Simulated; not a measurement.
# Ir3Hf, BLYP: a self-consistent calculation at fixed positions

Program: an electronic-structure code (development build), plane waves with its own PAW datasets. The cell is strained, with displaced atoms. It was generated, and needn't be a real material.

## Input

Lengths are in Å, energies in eV and positions fractional. Keys for the starting density, mixing and convergence are left out.

```yaml
crystal:
  lattice:
    - [3.927222, -0.013434, 0.023841]
    - [-0.013434, 3.934802, 0.004643]
    - [0.023841, 0.004643, 3.943813]
  atoms:
    - { symbol: Ir, position: [0.000574, 0.493044, 0.500201] }
    - { symbol: Ir, position: [0.506079, 0.00224, 0.505914] }
    - { symbol: Ir, position: [0.494138, 0.506404, 0.000784] }
    - { symbol: Hf, position: [0.007472, 0.995776, 0.004145] }
kpoints:
  mp_grid: { grid: [5, 5, 5], shift: [0.5, 0.0, 0.0] }
magnetization:
  spin_polarized: false
scf:
  occupations: { method: gaussian, width: 0.0357 }
  lower_state_search: "off"
hamiltonian:
  pseudopotentials: { kind: paw }
  xc: blyp
basis:
  ecutwfc: 420
```

## Result

- Free energy: -51630.1155 eV per cell, -12907.5289 eV per atom (its zero depends on the PAW datasets)
- Energy extrapolated to zero smearing: -51630.1139 eV per cell
- Valence electrons: 77
- k-points at the start of the run: 63
- Spin: not polarised

Electrons near each atom are the smooth valence density's integral over a sphere (radii in Å: Ir 1.40, Hf 1.40). The spheres may overlap, only waves up to 11 Å⁻¹ are summed, and the values aren't ionic charges.

| Atom | Electrons |
|---|---|
| Ir 1 | 16.21 |
| Ir 2 | 16.21 |
| Ir 3 | 16.21 |
| Hf 4 | 24.38 |

Long-wave Fourier components of the smooth valence density, as its integral over the cell times exp(-iG·r), in electrons:

| h k l | d, Å | Re | Im |
|---|---|---|---|
| 0 0 1 | 3.944 | 7.92 | -0.12 |
| 0 1 0 | 3.935 | 7.93 | 0.33 |
| 1 0 0 | 3.927 | 7.89 | -0.98 |
| 1 0 1 | 2.800 | 7.25 | -2.18 |
| 1 -1 0 | 2.789 | 7.25 | 0.16 |
| 0 1 1 | 2.789 | 7.34 | 1.30 |
| 0 1 -1 | 2.782 | 7.29 | 1.40 |
| 1 1 0 | 2.770 | 7.31 | -0.26 |
| 1 0 -1 | 2.766 | 7.29 | -0.72 |
| 1 -1 1 | 2.285 | 35.1 | -1.65 |
| 1 1 1 | 2.278 | 35.0 | -1.06 |
| 1 -1 -1 | 2.270 | 34.9 | -0.31 |
| 1 1 -1 | 2.256 | 34.6 | 0.27 |
| 0 0 2 | 1.972 | 28.4 | -1.10 |

This state isn't known to be the ground state.
